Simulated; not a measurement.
# CaO2Cr, r2SCAN: a self-consistent calculation at fixed positions

Program: an electronic-structure code (development build), plane waves with its own PAW datasets. The cell is a known structure type with other elements put in, at an estimated volume. It was generated, and needn't be a real material.

## Input

Lengths are in Å, energies in eV and positions fractional. Keys for the starting density, mixing and convergence are left out.

```yaml
crystal:
  lattice:
    - [2.872077, 0.0, 0.0]
    - [-1.436038, 2.487302, 0.0]
    - [-1.436038, 0.829101, 5.62678]
  atoms:
    - { symbol: Ca, position: [0.0, 0.0, 0.0] }
    - { symbol: O, position: [0.2241, 0.7759, 0.6723] }
    - { symbol: O, position: [0.7759, 0.2241, 0.3277] }
    - { symbol: Cr, position: [0.5, 0.5, 0.5] }
kpoints:
  mp_grid: { grid: [7, 7, 3], shift: [0.0, 0.0, 0.5] }
magnetization:
  spin_polarized: false
scf:
  occupations: { method: fermi_dirac }
  lower_state_search: "off"
hamiltonian:
  pseudopotentials: { kind: paw }
  xc: r2scan
basis:
  ecutwfc: 500
```

## Result

- Free energy: -6342.5956 eV per cell, -1585.6489 eV per atom (its zero depends on the PAW datasets)
- Energy extrapolated to zero smearing: -6342.5010 eV per cell
- Valence electrons: 36
- k-points at the start of the run: 44
- Spin: not polarised

Electrons near each atom are the smooth valence density's integral over a sphere (radii in Å: Ca 1.40, O 0.95, Cr 1.40). The spheres may overlap, only waves up to 11 Å⁻¹ are summed, and the values aren't ionic charges.

| Atom | Electrons |
|---|---|
| Ca 1 | 8.86 |
| O 2 | 5.87 |
| O 3 | 5.87 |
| Cr 4 | 14.92 |

Long-wave Fourier components of the smooth valence density, as its integral over the cell times exp(-iG·r), in electrons:

| h k l | d, Å | Re | Im |
|---|---|---|---|
| 0 0 1 | 5.627 | -9.28 | 0.00 |
| 0 0 2 | 2.813 | 9.43 | 0.00 |
| 0 1 0 | 2.461 | -2.21 | 0.00 |
| 1 0 0 | 2.461 | -2.21 | 0.00 |
| 1 -1 -1 | 2.461 | -2.21 | 0.00 |
| 1 0 -1 | 2.386 | 5.29 | 0.00 |
| 1 -1 0 | 2.386 | 5.29 | 0.00 |
| 0 1 1 | 2.386 | 5.29 | 0.00 |
| 1 0 1 | 2.143 | 16.4 | 0.00 |
| 0 1 -1 | 2.143 | 16.4 | 0.00 |
| 1 -1 -2 | 2.143 | 16.4 | 0.00 |
| 1 0 -2 | 2.002 | 1.33 | 0.00 |
| 0 1 2 | 2.002 | 1.33 | 0.00 |
| 1 -1 1 | 2.002 | 1.33 | 0.00 |

This state isn't known to be the ground state.
